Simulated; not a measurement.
# Mg4Pd4Eu4, PBE: a self-consistent calculation at fixed positions

Program: an electronic-structure code (development build), plane waves with its own PAW datasets. The cell is a slab in vacuum. It was generated, and needn't be a real material.

## Input

Lengths are in Å, energies in eV and positions fractional. Keys for the starting density, mixing and convergence are left out.

```yaml
crystal:
  lattice:
    - [4.338795, 0.0, 0.0]
    - [0.096201, 8.548164, 0.0]
    - [0.0, 0.0, 20.2052]
  atoms:
    - { symbol: Mg, position: [0.263092, 0.062749, 0.201843] }
    - { symbol: Mg, position: [0.739704, 0.558732, 0.287458] }
    - { symbol: Mg, position: [0.246621, 0.441477, 0.018061] }
    - { symbol: Mg, position: [0.748385, 0.93535, 0.096294] }
    - { symbol: Pd, position: [0.246637, 0.373455, 0.252218] }
    - { symbol: Pd, position: [0.749207, 0.860681, 0.234106] }
    - { symbol: Pd, position: [0.257036, 0.120172, 0.073115] }
    - { symbol: Pd, position: [0.749691, 0.621957, 0.051765] }
    - { symbol: Eu, position: [0.243131, 0.674102, 0.165865] }
    - { symbol: Eu, position: [0.754253, 0.161281, 0.326449] }
    - { symbol: Eu, position: [0.242094, 0.813074, 0.352592] }
    - { symbol: Eu, position: [0.740761, 0.302298, 0.140755] }
kpoints:
  mp_grid: { grid: [4, 2, 1], shift: [0.5, 0.0, 0.0] }
magnetization:
  spin_polarized: false
scf:
  occupations: { method: fermi_dirac }
  lower_state_search: "off"
hamiltonian:
  pseudopotentials: { kind: paw }
  xc: pbe
basis:
  ecutwfc: 420
```

## Result

- Free energy: -70628.5025 eV per cell, -5885.7085 eV per atom (its zero depends on the PAW datasets)
- Energy extrapolated to zero smearing: -70626.6386 eV per cell
- Valence electrons: 180
- k-points at the start of the run: 4
- Spin: not polarised

Electrons near each atom are the smooth valence density's integral over a sphere (radii in Å: Mg 1.40, Pd 1.40, Eu 1.40). The spheres may overlap, only waves up to 11 Å⁻¹ are summed, and the values aren't ionic charges.

| Atom | Electrons |
|---|---|
| Mg 1 | 9.05 |
| Mg 2 | 8.96 |
| Mg 3 | 8.83 |
| Mg 4 | 8.96 |
| Pd 5 | 17.22 |
| Pd 6 | 17.27 |
| Pd 7 | 17.24 |
| Pd 8 | 17.17 |
| Eu 9 | 14.71 |
| Eu 10 | 14.70 |
| Eu 11 | 14.70 |
| Eu 12 | 14.73 |

Long-wave Fourier components of the smooth valence density, as its integral over the cell times exp(-iG·r), in electrons:

| h k l | d, Å | Re | Im |
|---|---|---|---|
| 0 0 1 | 20.205 | 54.3 | -131 |
| 0 0 2 | 10.103 | -38.3 | -40.6 |
| 0 1 0 | 8.548 | 1.02 | 1.42 |
| 0 1 1 | 7.873 | -8.86 | -10.8 |
| 0 1 -1 | 7.873 | -11.5 | 1.42 |
| 0 0 3 | 6.735 | 14.0 | -7.22 |
| 0 1 2 | 6.526 | -12.5 | 2.44 |
| 0 1 -2 | 6.526 | -2.19 | -3.79 |
| 0 1 3 | 5.290 | -6.22 | -7.45 |
| 0 1 -3 | 5.290 | -6.47 | 8.66 |
| 0 0 4 | 5.051 | 3.68 | -36.2 |
| 0 1 4 | 4.349 | -28.5 | 0.47 |
| 0 1 -4 | 4.349 | -13.9 | -0.81 |
| 1 0 0 | 4.338 | -0.80 | 0.09 |

This state isn't known to be the ground state.
